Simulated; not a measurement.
# Fe5Dy, r2SCAN: a self-consistent calculation at fixed positions

Program: an electronic-structure code (development build), plane waves with its own PAW datasets. The cell matches entry 1524973 of the Crystallography Open Database, at 0.983 times its volume per atom.

## Input

Lengths are in Å, energies in eV and positions fractional. Keys for the starting density, mixing and convergence are left out.

```yaml
crystal:
  lattice:
    - [2.436146, 4.219524, 0.0]
    - [-2.436146, 4.219524, 0.0]
    - [0.0, 0.0, 4.076816]
  atoms:
    - { symbol: Fe, position: [0.3333, 0.3334, 0.0] }
    - { symbol: Fe, position: [0.6666, 0.6667, 0.0] }
    - { symbol: Fe, position: [0.5, 0.5, 0.5] }
    - { symbol: Fe, position: [0.5, 0.0, 0.5] }
    - { symbol: Fe, position: [0.0, 0.5, 0.5] }
    - { symbol: Dy, position: [0.0, 0.0, 0.0] }
kpoints:
  mp_grid: { grid: [4, 4, 5], shift: [0.0, 0.0, 0.5] }
magnetization:
  spin_polarized: false
scf:
  occupations: { method: fermi_dirac }
  lower_state_search: standard
hamiltonian:
  pseudopotentials: { kind: paw }
  xc: r2scan
basis:
  ecutwfc: 500
```

## Result

- Free energy: -33038.2021 eV per cell, -5506.3670 eV per atom (its zero depends on the PAW datasets)
- Energy extrapolated to zero smearing: -33037.8714 eV per cell
- Valence electrons: 100
- k-points at the start of the run: 42 (the crystal's symmetry wasn't imposed)
- Spin: not polarised

Electrons near each atom are the smooth valence density's integral over a sphere (radii in Å: Fe 1.40, Dy 1.40). The spheres may overlap, only waves up to 11 Å⁻¹ are summed, and the values aren't ionic charges.

| Atom | Electrons |
|---|---|
| Fe 1 | 15.96 |
| Fe 2 | 15.96 |
| Fe 3 | 16.03 |
| Fe 4 | 16.03 |
| Fe 5 | 16.03 |
| Dy 6 | 17.95 |

Long-wave Fourier components of the smooth valence density, as its integral over the cell times exp(-iG·r), in electrons:

| h k l | d, Å | Re | Im |
|---|---|---|---|
| 0 1 0 | 4.220 | -11.3 | 0.00 |
| 1 0 0 | 4.220 | -11.3 | 0.00 |
| 1 1 0 | 4.220 | -11.3 | 0.00 |
| 0 0 1 | 4.077 | 1.96 | 0.00 |
| 0 1 1 | 2.932 | 12.4 | 0.00 |
| 0 1 -1 | 2.932 | 12.4 | 0.00 |
| 1 0 1 | 2.932 | 12.4 | 0.00 |
| 1 0 -1 | 2.932 | 12.4 | 0.00 |
| 1 1 1 | 2.932 | 12.4 | 0.00 |
| 1 1 -1 | 2.932 | 12.4 | 0.00 |
| 1 -1 0 | 2.436 | 20.5 | 0.01 |
| 1 2 0 | 2.436 | 20.5 | -0.01 |
| 2 1 0 | 2.436 | 20.5 | 0.01 |
| 0 2 0 | 2.110 | 26.7 | 0.01 |

This state isn't known to be the ground state.
